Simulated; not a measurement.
# Pr2Ge4Sn2Li, PBE: a self-consistent calculation at fixed positions

Program: an electronic-structure code (development build), plane waves with its own PAW datasets. The cell is a known structure type with other elements put in, then strained and with its atoms displaced. It was generated, and needn't be a real material.

## Input

Lengths are in Å, energies in eV and positions fractional. Keys for the starting density, mixing and convergence are left out.

```yaml
crystal:
  lattice:
    - [4.143324, -0.091226, -0.092061]
    - [2.303428, -11.007719, 0.062453]
    - [0.097039, 0.04501, -4.492233]
  atoms:
    - { symbol: Pr, position: [0.143604, 0.65776, 0.942483] }
    - { symbol: Pr, position: [0.873876, 0.30419, 0.014517] }
    - { symbol: Ge, position: [0.084467, 0.880213, 0.490443] }
    - { symbol: Ge, position: [0.89261, 0.137993, 0.551927] }
    - { symbol: Ge, position: [0.399287, 0.129213, 0.030457] }
    - { symbol: Ge, position: [0.514362, 0.919746, 0.052025] }
    - { symbol: Sn, position: [0.384494, 0.414141, 0.500348] }
    - { symbol: Sn, position: [0.74343, 0.563748, 0.465349] }
    - { symbol: Li, position: [0.031923, 0.002135, 0.963296] }
kpoints:
  mp_grid: { grid: [5, 2, 4], shift: [0.5, 0.0, 0.0] }
magnetization:
  spin_polarized: true
scf:
  occupations: { method: cold, width: 0.1247 }
hamiltonian:
  pseudopotentials: { kind: paw }
  xc: pbe
basis:
  ecutwfc: 420
```

## Result

- Free energy: -43302.6632 eV per cell, -4811.4070 eV per atom (its zero depends on the PAW datasets)
- Energy extrapolated to zero smearing: -43302.6654 eV per cell
- Valence electrons: 113
- k-points at the start of the run: 22
- Spin: collinear
- Total spin moment of the cell: about -0.1 μB

Electrons near each atom are the smooth valence density's integral over a sphere (radii in Å: Pr 1.40, Ge 1.40, Sn 1.40, Li 1.40). The spheres may overlap, only waves up to 11 Å⁻¹ are summed, and the values aren't ionic charges. The spin moments are the program's own, from other spheres that don't overlap.

| Atom | Electrons | Spin moment, μB |
|---|---|---|
| Pr 1 | 10.43 | -2.18 |
| Pr 2 | 10.65 | 1.92 |
| Ge 3 | 12.71 | 0.01 |
| Ge 4 | 12.82 | 0.01 |
| Ge 5 | 13.17 | 0.01 |
| Ge 6 | 13.03 | 0.01 |
| Sn 7 | 12.51 | 0.00 |
| Sn 8 | 12.55 | 0.01 |
| Li 9 | 3.69 | 0.00 |

Long-wave Fourier components of the smooth valence density, as its integral over the cell times exp(-iG·r), in electrons:

| h k l | d, Å | Re | Im |
|---|---|---|---|
| 0 1 0 | 10.953 | 8.29 | -7.33 |
| 0 2 0 | 5.476 | 9.22 | -2.69 |
| 0 0 1 | 4.488 | -2.39 | -2.40 |
| 0 1 -1 | 4.184 | 14.2 | -0.91 |
| 0 1 1 | 4.122 | 16.5 | -4.05 |
| 1 1 0 | 4.098 | 8.25 | -2.17 |
| 1 0 0 | 4.034 | 2.78 | -1.86 |
| 1 2 0 | 3.669 | -4.32 | -5.62 |
| 0 3 0 | 3.651 | -11.3 | 10.9 |
| 1 -1 0 | 3.534 | -4.55 | -8.90 |
| 0 2 -1 | 3.508 | -16.8 | -2.19 |
| 0 2 1 | 3.436 | -4.55 | -9.33 |
| 1 1 1 | 3.089 | -34.5 | 5.53 |
| 1 3 0 | 3.076 | -10.2 | 4.32 |

This state isn't known to be the ground state. An open f shell has many self-consistent states, and a run often ends in a higher one.
